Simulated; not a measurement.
# AsBO4, B3LYP: a self-consistent calculation at fixed positions

Program: an electronic-structure code (development build), plane waves with its own PAW datasets. The cell is a known structure type with other elements put in, then strained and with its atoms displaced. It was generated, and needn't be a real material.

## Input

Lengths are in Å, energies in eV and positions fractional. Keys for the starting density, mixing and convergence are left out.

```yaml
crystal:
  lattice:
    - [0.049217, 4.203353, -0.02291]
    - [4.397754, 0.049217, 0.00313]
    - [2.221087, 2.143843, -3.307924]
  atoms:
    - { symbol: As, position: [0.991152, 0.018095, 0.98646] }
    - { symbol: B, position: [0.752079, 0.287894, 0.52607] }
    - { symbol: O, position: [0.380518, 0.27542, 0.745294] }
    - { symbol: O, position: [0.680054, 0.123946, 0.297689] }
    - { symbol: O, position: [0.952281, 0.041916, 0.685983] }
    - { symbol: O, position: [0.005075, 0.593959, 0.225422] }
kpoints:
  mp_grid: { grid: [3, 3, 4], shift: [0, 0, 0] }
magnetization:
  spin_polarized: false
scf:
  occupations: { method: gaussian, width: 0.0257 }
hamiltonian:
  pseudopotentials: { kind: paw }
  xc: b3lyp
basis:
  ecutwfc: 420
```

## Result

The hybrid ran on the mesh above. Its free energy and density were then corrected to a 5×5×6 mesh, by adding the change that a BLYP run showed between the two meshes.

- Free energy: -7295.5289 eV per cell, -1215.9215 eV per atom (its zero depends on the PAW datasets)
- Valence electrons: 42
- k-points at the start of the run: 19
- Spin: not polarised

Electrons near each atom are the smooth valence density's integral over a sphere (radii in Å: As 1.40, B 1.15, O 0.95). The spheres may overlap, only waves up to 11 Å⁻¹ are summed, and the values aren't ionic charges.

| Atom | Electrons |
|---|---|
| As 1 | 19.38 |
| B 2 | 5.72 |
| O 3 | 6.31 |
| O 4 | 5.93 |
| O 5 | 6.50 |
| O 6 | 6.20 |

Long-wave Fourier components of the smooth valence density, as its integral over the cell times exp(-iG·r), in electrons:

| h k l | d, Å | Re | Im |
|---|---|---|---|
| 0 1 0 | 3.661 | 13.8 | -9.64 |
| 0 1 1 | 3.656 | 13.3 | 7.49 |
| 1 0 1 | 3.562 | 16.2 | -3.85 |
| 1 0 0 | 3.527 | 14.6 | 4.38 |
| 0 0 1 | 3.298 | 6.32 | 0.95 |
| 1 1 1 | 3.073 | 8.94 | 3.67 |
| 1 -1 0 | 3.004 | 7.91 | 0.22 |
| 1 1 2 | 2.256 | 8.79 | -8.39 |
| 1 1 0 | 2.241 | 8.39 | 8.00 |
| 1 -1 1 | 2.231 | 7.24 | 12.6 |
| 1 -1 -1 | 2.211 | 8.04 | -12.2 |
| 0 2 1 | 2.198 | 1.41 | -2.28 |
| 2 0 1 | 2.101 | 0.34 | 2.80 |
| 0 1 -1 | 1.968 | 1.41 | -2.57 |

This state isn't known to be the ground state.
